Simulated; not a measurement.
# YPd2SnSe2Rh2, PBE: a self-consistent calculation at fixed positions

Program: an electronic-structure code (development build), plane waves with its own PAW datasets. The cell is a stack of two films. It was generated, and needn't be a real material.

## Input

Lengths are in Å, energies in eV and positions fractional. Keys for the starting density, mixing and convergence are left out.

```yaml
crystal:
  lattice:
    - [4.112844, -0.040971, 0.019234]
    - [2.091903, -3.729721, 0.00051]
    - [0.046206, 0.025262, 10.13611]
  atoms:
    - { symbol: "Y", position: [0.363377, 0.042422, 0.313831] }
    - { symbol: Pd, position: [0.023987, 0.72965, 0.173012] }
    - { symbol: Pd, position: [0.699975, 0.350053, 0.425292] }
    - { symbol: Sn, position: [0.665555, 0.385018, 0.064728] }
    - { symbol: Se, position: [0.535105, 0.532547, 0.703413] }
    - { symbol: Se, position: [0.891624, 0.833456, 0.897809] }
    - { symbol: Rh, position: [0.232601, 0.193055, 0.588226] }
    - { symbol: Rh, position: [0.187239, 0.247591, 0.798927] }
kpoints:
  mp_grid: { grid: [5, 5, 2], shift: [0.5, 0.5, 0.5] }
magnetization:
  spin_polarized: false
scf:
  occupations: { method: fermi_dirac }
  lower_state_search: "off"
hamiltonian:
  pseudopotentials: { kind: paw }
  xc: pbe
basis:
  ecutwfc: 420
```

## Result

- Free energy: -47561.2189 eV per cell, -5945.1524 eV per atom (its zero depends on the PAW datasets)
- Energy extrapolated to zero smearing: -47561.1201 eV per cell
- Valence electrons: 127
- k-points at the start of the run: 25
- Spin: not polarised

Electrons near each atom are the smooth valence density's integral over a sphere (radii in Å: Y 1.40, Pd 1.40, Sn 1.40, Se 1.40, Rh 1.40). The spheres may overlap, only waves up to 11 Å⁻¹ are summed, and the values aren't ionic charges.

| Atom | Electrons |
|---|---|
| Y 1 | 9.14 |
| Pd 2 | 17.52 |
| Pd 3 | 17.40 |
| Sn 4 | 12.34 |
| Se 5 | 15.11 |
| Se 6 | 15.13 |
| Rh 7 | 16.55 |
| Rh 8 | 16.72 |

Long-wave Fourier components of the smooth valence density, as its integral over the cell times exp(-iG·r), in electrons:

| h k l | d, Å | Re | Im |
|---|---|---|---|
| 0 0 1 | 10.136 | -0.29 | 10.3 |
| 0 0 2 | 5.068 | -10.4 | -1.53 |
| 0 1 0 | 3.709 | -11.7 | -16.5 |
| 1 1 0 | 3.627 | 3.44 | -0.73 |
| 1 0 0 | 3.567 | 3.82 | 0.65 |
| 0 1 -1 | 3.489 | -9.64 | 26.8 |
| 0 1 1 | 3.477 | 13.5 | 20.8 |
| 1 1 1 | 3.421 | 10.6 | 10.5 |
| 1 1 -1 | 3.408 | -10.0 | 33.2 |
| 0 0 3 | 3.379 | -9.37 | -9.14 |
| 1 0 1 | 3.376 | 29.7 | 4.45 |
| 1 0 -1 | 3.354 | 5.10 | 13.3 |
| 0 1 -2 | 3.000 | -2.60 | -21.3 |
| 0 1 2 | 2.986 | 4.73 | 1.87 |

This state isn't known to be the ground state.
